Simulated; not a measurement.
# LaNi3Si, PBE: a self-consistent calculation at fixed positions

Program: an electronic-structure code (development build), plane waves with its own PAW datasets. The cell is a known structure type with other elements put in, at an estimated volume. It was generated, and needn't be a real material.

## Input

Lengths are in Å, energies in eV and positions fractional. Keys for the starting density, mixing and convergence are left out.

```yaml
crystal:
  lattice:
    - [4.239658, 0.0, 0.0]
    - [0.0, 4.239658, 0.0]
    - [0.0, 0.0, 4.239658]
  atoms:
    - { symbol: La, position: [0.0, 0.0, 0.0] }
    - { symbol: Ni, position: [0.0, 0.5, 0.5] }
    - { symbol: Ni, position: [0.5, 0.0, 0.5] }
    - { symbol: Ni, position: [0.5, 0.5, 0.0] }
    - { symbol: Si, position: [0.5, 0.5, 0.5] }
kpoints:
  mp_grid: { grid: [4, 4, 4], shift: [0.0, 0.0, 0.0] }
magnetization:
  spin_polarized: false
scf:
  occupations: { method: fermi_dirac }
  lower_state_search: "off"
hamiltonian:
  pseudopotentials: { kind: paw }
  xc: pbe
basis:
  ecutwfc: 420
```

## Result

- Free energy: -24406.1651 eV per cell, -4881.2330 eV per atom (its zero depends on the PAW datasets)
- Energy extrapolated to zero smearing: -24406.1074 eV per cell
- Valence electrons: 69
- k-points at the start of the run: 10
- Spin: not polarised

Electrons near each atom are the smooth valence density's integral over a sphere (radii in Å: La 1.40, Ni 1.38, Si 1.40). The spheres may overlap, only waves up to 11 Å⁻¹ are summed, and the values aren't ionic charges.

| Atom | Electrons |
|---|---|
| La 1 | 8.20 |
| Ni 2 | 17.94 |
| Ni 3 | 17.94 |
| Ni 4 | 17.94 |
| Si 5 | 4.77 |

Long-wave Fourier components of the smooth valence density, as its integral over the cell times exp(-iG·r), in electrons:

| h k l | d, Å | Re | Im |
|---|---|---|---|
| 0 0 1 | 4.240 | -11.3 | 0.00 |
| 0 1 0 | 4.240 | -11.3 | 0.00 |
| 1 0 0 | 4.240 | -11.3 | 0.00 |
| 0 1 1 | 2.998 | -8.54 | 0.00 |
| 0 1 -1 | 2.998 | -8.54 | 0.00 |
| 1 0 1 | 2.998 | -8.54 | 0.00 |
| 1 0 -1 | 2.998 | -8.54 | 0.00 |
| 1 1 0 | 2.998 | -8.54 | 0.00 |
| 1 -1 0 | 2.998 | -8.54 | 0.00 |
| 1 1 1 | 2.448 | 38.6 | 0.00 |
| 1 1 -1 | 2.448 | 38.6 | 0.00 |
| 1 -1 1 | 2.448 | 38.6 | 0.00 |
| 1 -1 -1 | 2.448 | 38.6 | 0.00 |
| 0 0 2 | 2.120 | 34.7 | 0.00 |

This state isn't known to be the ground state.
